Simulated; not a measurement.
# TlCr2S2, PBE +U: a self-consistent calculation at fixed positions

Program: an electronic-structure code (development build), plane waves with its own PAW datasets. The cell is a known structure type with other elements put in, at an estimated volume. It was generated, and needn't be a real material.

## Input

Lengths are in Å, energies in eV and positions fractional. Keys for the starting density, mixing and convergence are left out.

```yaml
crystal:
  lattice:
    - [0.0, 3.800143, 0.0]
    - [3.800143, 0.0, 0.0]
    - [1.900071, 1.900071, -6.730361]
  atoms:
    - { symbol: Tl, position: [0.0, 0.0, 0.0], spin: 0.0 }
    - { symbol: Cr, position: [0.75, 0.25, 0.5], spin: 3.0 }
    - { symbol: Cr, position: [0.25, 0.75, 0.5], spin: -3.0 }
    - { symbol: S, position: [0.36, 0.36, 0.28], spin: 0.0 }
    - { symbol: S, position: [0.64, 0.64, 0.72], spin: 0.0 }
kpoints:
  mp_grid: { grid: [5, 5, 3], shift: [0.0, 0.0, 0.0] }
magnetization:
  spin_polarized: true
scf:
  occupations: { method: fermi_dirac }
hamiltonian:
  pseudopotentials: { kind: paw }
  xc: pbe
  hubbard:
    projectors: atomic
    sites: [{ species: Cr, l: d, u_eff: 6.73 }]
    double_counting: amf
basis:
  ecutwfc: 420
```

## Result

- Free energy: -20010.6951 eV per cell, -4002.1390 eV per atom (its zero depends on the PAW datasets)
- Energy extrapolated to zero smearing: -20010.6748 eV per cell
- Valence electrons: 53
- k-points at the start of the run: 38 (the crystal's symmetry wasn't imposed)
- Spin: collinear
- Total spin moment of the cell: about 0.0 μB

Electrons near each atom are the smooth valence density's integral over a sphere (radii in Å: Tl 1.40, Cr 1.40, S 1.32). The spheres may overlap, only waves up to 11 Å⁻¹ are summed, and the values aren't ionic charges. The spin moments are the program's own, from other spheres that don't overlap.

| Atom | Electrons | Spin moment, μB |
|---|---|---|
| Tl 1 | 11.16 | 0.00 |
| Cr 2 | 13.49 | 0.60 |
| Cr 3 | 13.49 | -0.60 |
| S 4 | 5.50 | 0.00 |
| S 5 | 5.51 | 0.00 |

Long-wave Fourier components of the smooth valence density, as its integral over the cell times exp(-iG·r), in electrons:

| h k l | d, Å | Re | Im |
|---|---|---|---|
| 0 0 1 | 6.730 | -16.2 | 0.00 |
| 0 1 0 | 3.657 | 3.80 | 0.00 |
| 1 0 0 | 3.657 | 3.80 | 0.00 |
| 0 1 1 | 3.657 | 3.80 | 0.00 |
| 1 0 1 | 3.657 | 3.80 | 0.00 |
| 0 0 2 | 3.365 | 22.0 | 0.00 |
| 0 1 -1 | 2.900 | 11.0 | 0.01 |
| 1 0 -1 | 2.900 | 11.0 | 0.01 |
| 0 1 2 | 2.900 | 11.0 | -0.01 |
| 1 0 2 | 2.900 | 11.0 | -0.01 |
| 1 -1 0 | 2.687 | -7.05 | 0.00 |
| 1 1 1 | 2.687 | -7.05 | 0.00 |
| 1 1 0 | 2.496 | 21.4 | -0.01 |
| 1 -1 1 | 2.496 | 21.4 | 0.01 |

This state isn't known to be the ground state.
